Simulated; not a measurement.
# Cl4Se4Nb2, PBE: a self-consistent calculation at fixed positions

Program: an electronic-structure code (development build), plane waves with its own PAW datasets. The cell is strained, with displaced atoms. It was generated, and needn't be a real material.

## Input

Lengths are in Å, energies in eV and positions fractional. Keys for the starting density, mixing and convergence are left out.

```yaml
crystal:
  lattice:
    - [6.461856, 0.089196, -0.232476]
    - [-3.146218, 5.655311, 0.023599]
    - [-2.903706, 1.639342, 6.507119]
  atoms:
    - { symbol: Cl, position: [0.600237, 0.359399, 0.211085] }
    - { symbol: Cl, position: [0.452834, 0.678185, 0.775062] }
    - { symbol: Se, position: [0.897469, 0.100508, 0.6437] }
    - { symbol: Se, position: [0.074299, 0.883288, 0.3116] }
    - { symbol: Cl, position: [0.154511, 0.530785, 0.186975] }
    - { symbol: Cl, position: [0.854895, 0.480844, 0.784068] }
    - { symbol: Se, position: [0.263125, 0.038598, 0.860598] }
    - { symbol: Se, position: [0.739399, 0.961434, 0.13408] }
    - { symbol: Nb, position: [0.128259, 0.265702, 0.010636] }
    - { symbol: Nb, position: [0.883538, 0.73031, 0.002834] }
kpoints:
  mp_grid: { grid: [4, 3, 3], shift: [0.5, 0.0, 0.5] }
magnetization:
  spin_polarized: false
scf:
  occupations: { method: fermi_dirac }
  lower_state_search: "off"
hamiltonian:
  pseudopotentials: { kind: paw }
  xc: pbe
basis:
  ecutwfc: 420
```

## Result

- Free energy: -35306.6641 eV per cell, -3530.6664 eV per atom (its zero depends on the PAW datasets)
- Energy extrapolated to zero smearing: -35306.6608 eV per cell
- Valence electrons: 118
- k-points at the start of the run: 18
- Spin: not polarised

Electrons near each atom are the smooth valence density's integral over a sphere (radii in Å: Cl 1.28, Se 1.40, Nb 1.40). The spheres may overlap, only waves up to 11 Å⁻¹ are summed, and the values aren't ionic charges.

| Atom | Electrons |
|---|---|
| Cl 1 | 6.24 |
| Cl 2 | 6.24 |
| Se 3 | 14.96 |
| Se 4 | 15.36 |
| Cl 5 | 6.41 |
| Cl 6 | 6.30 |
| Se 7 | 15.06 |
| Se 8 | 15.23 |
| Nb 9 | 11.35 |
| Nb 10 | 11.54 |

Long-wave Fourier components of the smooth valence density, as its integral over the cell times exp(-iG·r), in electrons:

| h k l | d, Å | Re | Im |
|---|---|---|---|
| 0 0 1 | 6.424 | 32.3 | -2.12 |
| 0 1 0 | 5.534 | 29.3 | 2.24 |
| 1 0 0 | 5.439 | 33.1 | 3.08 |
| 1 -1 -1 | 5.286 | 13.6 | -1.70 |
| 1 0 -1 | 4.934 | -2.90 | 0.80 |
| 1 -1 0 | 4.882 | 19.0 | -0.41 |
| 0 1 1 | 4.798 | 12.0 | 1.89 |
| 0 1 -1 | 3.771 | -10.5 | 1.30 |
| 1 0 1 | 3.652 | 4.96 | -6.22 |
| 1 -1 -2 | 3.579 | -33.6 | 6.34 |
| 1 1 0 | 3.316 | 7.19 | 1.81 |
| 2 -1 -1 | 3.232 | 6.38 | 2.08 |
| 1 -2 -1 | 3.231 | 2.53 | -3.29 |
| 1 -1 1 | 3.218 | 2.86 | -4.30 |

This state isn't known to be the ground state.
